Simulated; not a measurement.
# Ga4Zr4, a composed functional: a self-consistent calculation at fixed positions

Program: an electronic-structure code (development build), plane waves with its own PAW datasets. The cell is a slab in vacuum. It was generated, and needn't be a real material.

## Input

Lengths are in Å, energies in eV and positions fractional. Keys for the starting density, mixing and convergence are left out.

```yaml
crystal:
  lattice:
    - [5.522184, 0.0, 0.0]
    - [-3.121571, 11.622799, 0.0]
    - [0.0, 0.0, 19.16195066]
  atoms:
    - { symbol: Ga, position: [0.414243, 0.323784, 0.44358741] }
    - { symbol: Ga, position: [0.391647, 0.755714, 0.52317541] }
    - { symbol: Ga, position: [0.591432, 0.134765, 0.47069156] }
    - { symbol: Ga, position: [0.01976, 0.587964, 0.51070708] }
    - { symbol: Zr, position: [0.452788, 0.532058, 0.51327568] }
    - { symbol: Zr, position: [0.990109, 0.071102, 0.46290015] }
    - { symbol: Zr, position: [0.928352, 0.796819, 0.55641259] }
    - { symbol: Zr, position: [0.903838, 0.346101, 0.47841459] }
kpoints:
  mp_grid: { grid: [4, 2, 1], shift: [0.0, 0.0, 0.0] }
magnetization:
  spin_polarized: false
scf:
  occupations: { method: fermi_dirac }
  lower_state_search: "off"
hamiltonian:
  pseudopotentials: { kind: paw }
  xc: { exchange: r2scan, correlation: pbe }
efield:
  axis: 3
  dipole_correction: true
basis:
  ecutwfc: 500
```

## Result

- Free energy: -31924.9240 eV per cell, -3990.6155 eV per atom (its zero depends on the PAW datasets)
- Energy extrapolated to zero smearing: -31924.7673 eV per cell
- Valence electrons: 100
- k-points at the start of the run: 6
- Spin: not polarised

Electrons near each atom are the smooth valence density's integral over a sphere (radii in Å: Ga 1.40, Zr 1.40). The spheres may overlap, only waves up to 11 Å⁻¹ are summed, and the values aren't ionic charges.

| Atom | Electrons |
|---|---|
| Ga 1 | 11.98 |
| Ga 2 | 12.01 |
| Ga 3 | 12.06 |
| Ga 4 | 12.16 |
| Zr 5 | 9.79 |
| Zr 6 | 9.76 |
| Zr 7 | 9.73 |
| Zr 8 | 9.78 |

Long-wave Fourier components of the smooth valence density, as its integral over the cell times exp(-iG·r), in electrons:

| h k l | d, Å | Re | Im |
|---|---|---|---|
| 0 0 1 | 19.162 | -96.1 | -3.39 |
| 0 1 0 | 11.623 | -11.7 | -2.66 |
| 0 1 1 | 9.938 | -2.29 | 0.91 |
| 0 1 -1 | 9.938 | 25.6 | 3.73 |
| 0 0 2 | 9.581 | 85.2 | 6.31 |
| 0 1 2 | 7.393 | 14.3 | 1.53 |
| 0 1 -2 | 7.393 | -37.1 | -4.21 |
| 0 0 3 | 6.387 | -69.9 | -8.37 |
| 0 2 0 | 5.811 | -11.6 | -9.04 |
| 0 1 3 | 5.598 | -22.6 | -4.54 |
| 0 1 -3 | 5.598 | 44.8 | 4.27 |
| 0 2 1 | 5.561 | 10.4 | 8.04 |
| 0 2 -1 | 5.561 | 10.7 | 10.9 |
| 1 -1 0 | 5.408 | -6.07 | 0.14 |

This state isn't known to be the ground state.
